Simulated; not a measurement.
# P2Ir2K, r2SCAN with spin-orbit coupling: a self-consistent calculation at fixed positions

Program: an electronic-structure code (development build), plane waves with its own PAW datasets. The cell is a known structure type with other elements put in, at an estimated volume. It was generated, and needn't be a real material.

## Input

Lengths are in Å, energies in eV and positions fractional. Keys for the starting density, mixing and convergence are left out.

```yaml
crystal:
  lattice:
    - [0.0, 3.907744, 0.0]
    - [3.907744, 0.0, 0.0]
    - [1.953872, 1.953872, -6.225058]
  atoms:
    - { symbol: P, position: [0.3523, 0.3523, 0.2954] }
    - { symbol: P, position: [0.6477, 0.6477, 0.7046] }
    - { symbol: Ir, position: [0.75, 0.25, 0.5] }
    - { symbol: Ir, position: [0.25, 0.75, 0.5] }
    - { symbol: K, position: [0.0, 0.0, 0.0] }
kpoints:
  mp_grid: { grid: [5, 5, 3], shift: [0.5, 0.5, 0.5] }
magnetization:
  noncollinear: true
  spin_orbit: true
scf:
  occupations: { method: fermi_dirac }
hamiltonian:
  pseudopotentials: { kind: paw_fr }
  xc: r2scan
basis:
  ecutwfc: 500
```

## Result

- Free energy: -26911.2104 eV per cell, -5382.2421 eV per atom (its zero depends on the PAW datasets)
- Energy extrapolated to zero smearing: -26911.1947 eV per cell
- Valence electrons: 53
- k-points at the start of the run: 24
- Spin: spinor wavefunctions, with every site's spin moment under 0.01 μB

Electrons near each atom are the smooth valence density's integral over a sphere (radii in Å: P 1.39, Ir 1.40, K 1.40). The spheres may overlap, only waves up to 11 Å⁻¹ are summed, and the values aren't ionic charges.

| Atom | Electrons |
|---|---|
| P 1 | 5.20 |
| P 2 | 5.20 |
| Ir 3 | 16.42 |
| Ir 4 | 16.42 |
| K 5 | 7.87 |

Long-wave Fourier components of the smooth valence density, as its integral over the cell times exp(-iG·r), in electrons:

| h k l | d, Å | Re | Im |
|---|---|---|---|
| 0 0 1 | 6.225 | -24.4 | 0.00 |
| 0 1 0 | 3.728 | 2.84 | 0.00 |
| 0 1 1 | 3.728 | 2.84 | 0.00 |
| 1 0 0 | 3.728 | 2.84 | 0.00 |
| 1 0 1 | 3.728 | 2.84 | 0.00 |
| 0 0 2 | 3.112 | 22.4 | 0.00 |
| 0 1 2 | 2.845 | 7.62 | 0.00 |
| 0 1 -1 | 2.845 | 7.62 | 0.00 |
| 1 0 2 | 2.845 | 7.62 | 0.00 |
| 1 0 -1 | 2.845 | 7.62 | 0.00 |
| 1 1 1 | 2.763 | -10.7 | 0.00 |
| 1 -1 0 | 2.763 | -10.7 | 0.00 |
| 1 1 0 | 2.526 | 20.1 | 0.00 |
| 1 -1 1 | 2.526 | 20.1 | 0.00 |

This state isn't known to be the ground state.
